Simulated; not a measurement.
# H2SBe3Te3, PBEsol: a self-consistent calculation at fixed positions

Program: an electronic-structure code (development build), plane waves with its own PAW datasets. The cell is a stack of two films. It was generated, and needn't be a real material.

## Input

Lengths are in Å, energies in eV and positions fractional. Keys for the starting density, mixing and convergence are left out.

```yaml
crystal:
  lattice:
    - [3.800333, -0.027058, -0.055441]
    - [1.876734, 3.368342, -0.010787]
    - [-0.183973, 0.064885, 12.739298]
  atoms:
    - { symbol: H, position: [0.636772, 0.202341, 0.202291] }
    - { symbol: H, position: [0.994486, 0.48152, 0.069408] }
    - { symbol: S, position: [0.292481, 0.868823, 0.135467] }
    - { symbol: Be, position: [0.03561, 0.306979, 0.429375] }
    - { symbol: Be, position: [0.680819, 0.97867, 0.660197] }
    - { symbol: Be, position: [0.35881, 0.648585, 0.905546] }
    - { symbol: Te, position: [0.331959, 0.630132, 0.369064] }
    - { symbol: Te, position: [0.989407, 0.302029, 0.599597] }
    - { symbol: Te, position: [0.680411, 0.935338, 0.847089] }
kpoints:
  mp_grid: { grid: [5, 5, 2], shift: [0.5, 0.5, 0.0] }
magnetization:
  spin_polarized: false
scf:
  occupations: { method: fermi_dirac }
  lower_state_search: "off"
hamiltonian:
  pseudopotentials: { kind: paw }
  xc: pbesol
basis:
  ecutwfc: 420
```

## Result

- Free energy: -21888.5069 eV per cell, -2432.0563 eV per atom (its zero depends on the PAW datasets)
- Energy extrapolated to zero smearing: -21888.4799 eV per cell
- Valence electrons: 62
- k-points at the start of the run: 26
- Spin: not polarised

Electrons near each atom are the smooth valence density's integral over a sphere (radii in Å: H 0.66, S 1.32, Be 1.31, Te 1.40). The spheres may overlap, only waves up to 11 Å⁻¹ are summed, and the values aren't ionic charges.

| Atom | Electrons |
|---|---|
| H 1 | 0.40 |
| H 2 | 0.42 |
| S 3 | 4.87 |
| Be 4 | 2.40 |
| Be 5 | 2.18 |
| Be 6 | 1.93 |
| Te 7 | 14.26 |
| Te 8 | 14.43 |
| Te 9 | 14.38 |

Long-wave Fourier components of the smooth valence density, as its integral over the cell times exp(-iG·r), in electrons:

| h k l | d, Å | Re | Im |
|---|---|---|---|
| 0 0 1 | 12.735 | -10.4 | 6.48 |
| 0 0 2 | 6.367 | -1.40 | 8.77 |
| 0 0 3 | 4.245 | -1.72 | 4.54 |
| 0 1 0 | 3.381 | 0.83 | 3.27 |
| 1 0 0 | 3.332 | 0.34 | -1.34 |
| 1 1 0 | 3.293 | 0.71 | -2.78 |
| 0 1 1 | 3.276 | 21.2 | 17.1 |
| 0 1 -1 | 3.260 | 4.98 | -2.70 |
| 1 0 -1 | 3.247 | 8.17 | 2.47 |
| 1 1 -1 | 3.204 | -7.08 | 24.2 |
| 1 0 1 | 3.200 | -23.9 | 14.1 |
| 0 0 4 | 3.184 | -29.0 | -11.5 |
| 1 1 1 | 3.172 | -7.28 | -6.88 |
| 0 1 2 | 2.999 | -21.9 | -2.49 |

This state isn't known to be the ground state.
